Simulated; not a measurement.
# Mn2, PBE: a self-consistent calculation at fixed positions

Program: an electronic-structure code (development build), plane waves with its own PAW datasets. The cell is a known structure type with other elements put in, at an estimated volume. It was generated, and needn't be a real material.

## Input

Lengths are in Å, energies in eV and positions fractional. Keys for the starting density, mixing and convergence are left out.

```yaml
crystal:
  lattice:
    - [2.69418179, 0.0, 0.0]
    - [0.0, 2.69418179, 0.0]
    - [0.0, 0.0, 3.81014843]
  atoms:
    - { symbol: Mn, position: [0.0, 0.0, 0.0], spin: 2.56, spin_axis: [-0.44119, 0.22299, 0.86927] }
    - { symbol: Mn, position: [0.5, 0.5, 0.5], spin: 2.56, spin_axis: [0.57186, 0.76745, 0.28982] }
kpoints:
  mp_grid: { grid: [7, 7, 5], shift: [0.0, 0.0, 0.5] }
magnetization:
  noncollinear: true
  spin_orbit: false
scf:
  occupations: { method: methfessel_paxton, width: 0.0322 }
hamiltonian:
  pseudopotentials: { kind: paw }
  xc: pbe
basis:
  ecutwfc: 420
```

## Result

The moments were held by a constraint that the input above leaves out: spin_locking {"lock_directions": true}.

- Free energy: -7796.8990 eV per cell, -3898.4495 eV per atom (its zero depends on the PAW datasets)
- Energy extrapolated to zero smearing: -7796.8988 eV per cell
- Valence electrons: 30
- k-points at the start of the run: 30
- Spin: spinor wavefunctions
- Total spin moment of the cell: about (0.3, 2.6, 3.1) μB

Electrons near each atom are the smooth valence density's integral over a sphere (radii in Å: Mn 1.40). The spheres may overlap, only waves up to 11 Å⁻¹ are summed, and the values aren't ionic charges. The spin moments are the program's own, under a smooth weight round each atom that overlaps its neighbours', so an atom can show some of a neighbour's spin and they needn't add up to the total.

| Atom | Electrons | Spin moment (x, y, z), μB |
|---|---|---|
| Mn 1 | 14.50 | -1.07, 0.58, 2.15 |
| Mn 2 | 14.50 | 1.39, 1.90, 0.74 |

Long-wave Fourier components of the smooth valence density, as its integral over the cell times exp(-iG·r), in electrons:

| h k l | d, Å | Re | Im |
|---|---|---|---|
| 0 1 1 | 2.200 | 16.3 | 0.00 |
| 0 1 -1 | 2.200 | 16.3 | 0.00 |
| 1 0 1 | 2.200 | 16.3 | 0.00 |
| 1 0 -1 | 2.200 | 16.3 | 0.00 |
| 0 0 2 | 1.905 | 14.2 | 0.00 |
| 1 1 0 | 1.905 | 14.2 | 0.00 |
| 1 -1 0 | 1.905 | 14.2 | 0.00 |
| 1 1 2 | 1.347 | 8.73 | 0.00 |
| 1 1 -2 | 1.347 | 8.73 | 0.00 |
| 1 -1 2 | 1.347 | 8.73 | 0.00 |
| 1 -1 -2 | 1.347 | 8.73 | 0.00 |
| 0 2 0 | 1.347 | 8.69 | 0.00 |
| 2 0 0 | 1.347 | 8.69 | 0.00 |
| 0 1 3 | 1.149 | 6.11 | 0.00 |
